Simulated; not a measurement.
# BaNd2NiO5, PBE: a self-consistent calculation at fixed positions

Program: an electronic-structure code (development build), plane waves with its own PAW datasets. The cell is strained, with displaced atoms. It was generated, and needn't be a real material.

## Input

Lengths are in Å, energies in eV and positions fractional. Keys for the starting density, mixing and convergence are left out.

```yaml
crystal:
  lattice:
    - [-0.001521, 5.906102, 0.035852]
    - [3.803203, -0.000982, -0.002142]
    - [1.9041, 2.917357, -5.767216]
  atoms:
    - { symbol: Ba, position: [6.7e-05, 0.998749, 0.992279] }
    - { symbol: Nd, position: [0.685072, 0.206082, 0.599084] }
    - { symbol: Nd, position: [0.306399, 0.807924, 0.387632] }
    - { symbol: Ni, position: [0.49646, 0.49168, 0.011517] }
    - { symbol: O, position: [0.097265, 0.36937, 0.29328] }
    - { symbol: O, position: [0.59291, 0.355505, 0.266189] }
    - { symbol: O, position: [0.876913, 0.629222, 0.726939] }
    - { symbol: O, position: [0.386933, 0.659527, 0.7223] }
    - { symbol: O, position: [0.51604, 0.999304, 0.998121] }
kpoints:
  mp_grid: { grid: [4, 5, 3], shift: [0.0, 0.5, 0.5] }
magnetization:
  spin_polarized: false
scf:
  occupations: { method: fermi_dirac }
  lower_state_search: "off"
hamiltonian:
  pseudopotentials: { kind: paw }
  xc: pbe
basis:
  ecutwfc: 420
```

## Result

- Free energy: -29295.6504 eV per cell, -3255.0723 eV per atom (its zero depends on the PAW datasets)
- Energy extrapolated to zero smearing: -29295.0878 eV per cell
- Valence electrons: 86
- k-points at the start of the run: 31
- Spin: not polarised

Electrons near each atom are the smooth valence density's integral over a sphere (radii in Å: Ba 1.40, Nd 1.40, Ni 1.38, O 0.95). The spheres may overlap, only waves up to 11 Å⁻¹ are summed, and the values aren't ionic charges.

| Atom | Electrons |
|---|---|
| Ba 1 | 7.37 |
| Nd 2 | 11.62 |
| Nd 3 | 11.66 |
| Ni 4 | 18.16 |
| O 5 | 5.62 |
| O 6 | 5.66 |
| O 7 | 5.60 |
| O 8 | 5.62 |
| O 9 | 5.76 |

Long-wave Fourier components of the smooth valence density, as its integral over the cell times exp(-iG·r), in electrons:

| h k l | d, Å | Re | Im |
|---|---|---|---|
| 0 0 1 | 5.784 | 8.02 | -1.38 |
| 1 0 0 | 5.286 | -23.1 | 0.11 |
| 1 0 1 | 5.234 | -21.7 | 1.86 |
| 0 1 1 | 3.614 | -12.7 | 1.03 |
| 0 1 0 | 3.612 | -12.6 | -0.67 |
| 1 0 -1 | 3.247 | -2.41 | -0.69 |
| 1 0 2 | 3.211 | -1.70 | 4.69 |
| 1 -1 0 | 3.198 | -2.03 | -1.03 |
| 1 1 1 | 3.197 | 1.22 | 0.41 |
| 2 0 1 | 2.953 | 16.2 | -2.16 |
| 0 0 2 | 2.892 | 7.28 | -0.86 |
| 1 -1 -1 | 2.808 | 21.2 | 0.64 |
| 1 1 0 | 2.805 | 20.7 | 0.66 |
| 1 1 2 | 2.791 | 21.1 | -0.75 |

This state isn't known to be the ground state.
